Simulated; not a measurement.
# SLa, PBE: a self-consistent calculation at fixed positions

Program: an electronic-structure code (development build), plane waves with its own PAW datasets. The system is an isolated atom, molecule or cluster in a periodic box.

## Input

Lengths are in Å, energies in eV and positions fractional. Keys for the starting density, mixing and convergence are left out.

```yaml
crystal:
  lattice:
    - [8.439409, 0.0, 0.0]
    - [0.0, 10.504991, 0.0]
    - [0.0, 0.0, 8.176192]
  atoms:
    - { symbol: S, position: [0.699189, 0.585314, 0.487174] }
    - { symbol: La, position: [0.492142, 0.323736, 0.36985] }
kpoints:
  mp_grid: { grid: [1, 1, 1], shift: [0.0, 0.0, 0.0] }
magnetization:
  spin_polarized: false
scf:
  occupations: { method: fermi_dirac }
  lower_state_search: "off"
hamiltonian:
  pseudopotentials: { kind: paw }
  xc: pbe
basis:
  ecutwfc: 420
```

## Result

- Free energy: -7148.1206 eV per cell, -3574.0603 eV per atom (its zero depends on the PAW datasets)
- Energy extrapolated to zero smearing: -7147.9337 eV per cell
- Valence electrons: 17
- k-points at the start of the run: 1
- Spin: not polarised

Electrons near each atom are the smooth valence density's integral over a sphere (radii in Å: S 1.32, La 1.40). The spheres may overlap, only waves up to 11 Å⁻¹ are summed, and the values aren't ionic charges.

| Atom | Electrons |
|---|---|
| S 1 | 4.92 |
| La 2 | 8.09 |

Long-wave Fourier components of the smooth valence density, as its integral over the cell times exp(-iG·r), in electrons:

| h k l | d, Å | Re | Im |
|---|---|---|---|
| 0 1 0 | 10.505 | -9.54 | -5.31 |
| 1 0 0 | 8.439 | -10.8 | 5.16 |
| 0 0 1 | 8.176 | -11.8 | -6.88 |
| 1 1 0 | 6.579 | 2.26 | 2.07 |
| 1 -1 0 | 6.579 | 8.09 | -10.7 |
| 0 1 1 | 6.452 | 2.13 | 5.29 |
| 0 1 -1 | 6.452 | 12.2 | -0.76 |
| 1 0 1 | 5.872 | 7.10 | 1.15 |
| 1 0 -1 | 5.872 | 6.77 | -10.4 |
| 0 2 0 | 5.253 | -1.96 | 1.69 |
| 1 1 1 | 5.126 | 3.21 | -1.76 |
| 1 1 -1 | 5.126 | -5.45 | 2.21 |
| 1 -1 1 | 5.126 | -10.8 | 4.52 |
| 1 -1 -1 | 5.126 | -1.12 | 10.3 |

This state isn't known to be the ground state.
